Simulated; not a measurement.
# Cl4Rb2Mn, HSE06: a self-consistent calculation at fixed positions

Program: an electronic-structure code (development build), plane waves with its own PAW datasets. The cell matches entry 2106322 of the Crystallography Open Database, at 0.969 times its volume per atom.

## Input

Lengths are in Å, energies in eV and positions fractional. Keys for the starting density, mixing and convergence are left out.

```yaml
crystal:
  lattice:
    - [-2.49898421, 2.49898421, 7.98685249]
    - [2.49898421, -2.49898421, 7.98685249]
    - [2.49898421, 2.49898421, -7.98685249]
  atoms:
    - { symbol: Cl, position: [0.1546, 0.1546, 0.0] }
    - { symbol: Cl, position: [0.8454, 0.8454, 0.0] }
    - { symbol: Rb, position: [0.3551, 0.3551, 0.0] }
    - { symbol: Rb, position: [0.6449, 0.6449, 0.0] }
    - { symbol: Cl, position: [0.5, 0.0, 0.5] }
    - { symbol: Cl, position: [0.0, 0.5, 0.5] }
    - { symbol: Mn, position: [0.0, 0.0, 0.0] }
kpoints:
  mp_grid: { grid: [2, 2, 3], shift: [0, 0, 0] }
magnetization:
  spin_polarized: false
scf:
  occupations: { method: gaussian, width: 0.0558 }
hamiltonian:
  pseudopotentials: { kind: paw }
  xc: hse06
basis:
  ecutwfc: 420
```

## Result

The hybrid ran on the mesh above. Its free energy and density were then corrected to a 4×4×5 mesh, by adding the change that a PBE run showed between the two meshes.

- Free energy: -14766.5123 eV per cell, -2109.5018 eV per atom (its zero depends on the PAW datasets)
- Valence electrons: 61
- k-points at the start of the run: 6
- Spin: not polarised

Electrons near each atom are the smooth valence density's integral over a sphere (radii in Å: Cl 1.28, Rb 1.40, Mn 1.40). The spheres may overlap, only waves up to 11 Å⁻¹ are summed, and the values aren't ionic charges.

| Atom | Electrons |
|---|---|
| Cl 1 | 6.24 |
| Cl 2 | 6.24 |
| Rb 3 | 7.45 |
| Rb 4 | 7.45 |
| Cl 5 | 6.27 |
| Cl 6 | 6.27 |
| Mn 7 | 14.06 |

Long-wave Fourier components of the smooth valence density, as its integral over the cell times exp(-iG·r), in electrons:

| h k l | d, Å | Re | Im |
|---|---|---|---|
| 1 1 -1 | 7.987 | 18.3 | 0.00 |
| 0 1 0 | 4.770 | 11.0 | 0.00 |
| 0 1 -1 | 4.770 | 11.0 | 0.00 |
| 1 0 0 | 4.770 | 11.0 | 0.00 |
| 1 0 -1 | 4.770 | 11.0 | 0.00 |
| 2 2 -2 | 3.993 | 4.43 | 0.00 |
| 1 2 -2 | 3.644 | 12.1 | 0.00 |
| 1 2 -1 | 3.644 | 12.1 | 0.00 |
| 2 1 -2 | 3.644 | 12.1 | 0.00 |
| 2 1 -1 | 3.644 | 12.1 | 0.00 |
| 0 0 1 | 3.534 | 21.3 | 0.00 |
| 1 -1 0 | 3.534 | 21.3 | 0.00 |
| 0 2 -1 | 3.232 | -2.20 | 0.00 |
| 1 1 0 | 3.232 | -2.22 | 0.00 |

This state isn't known to be the ground state.
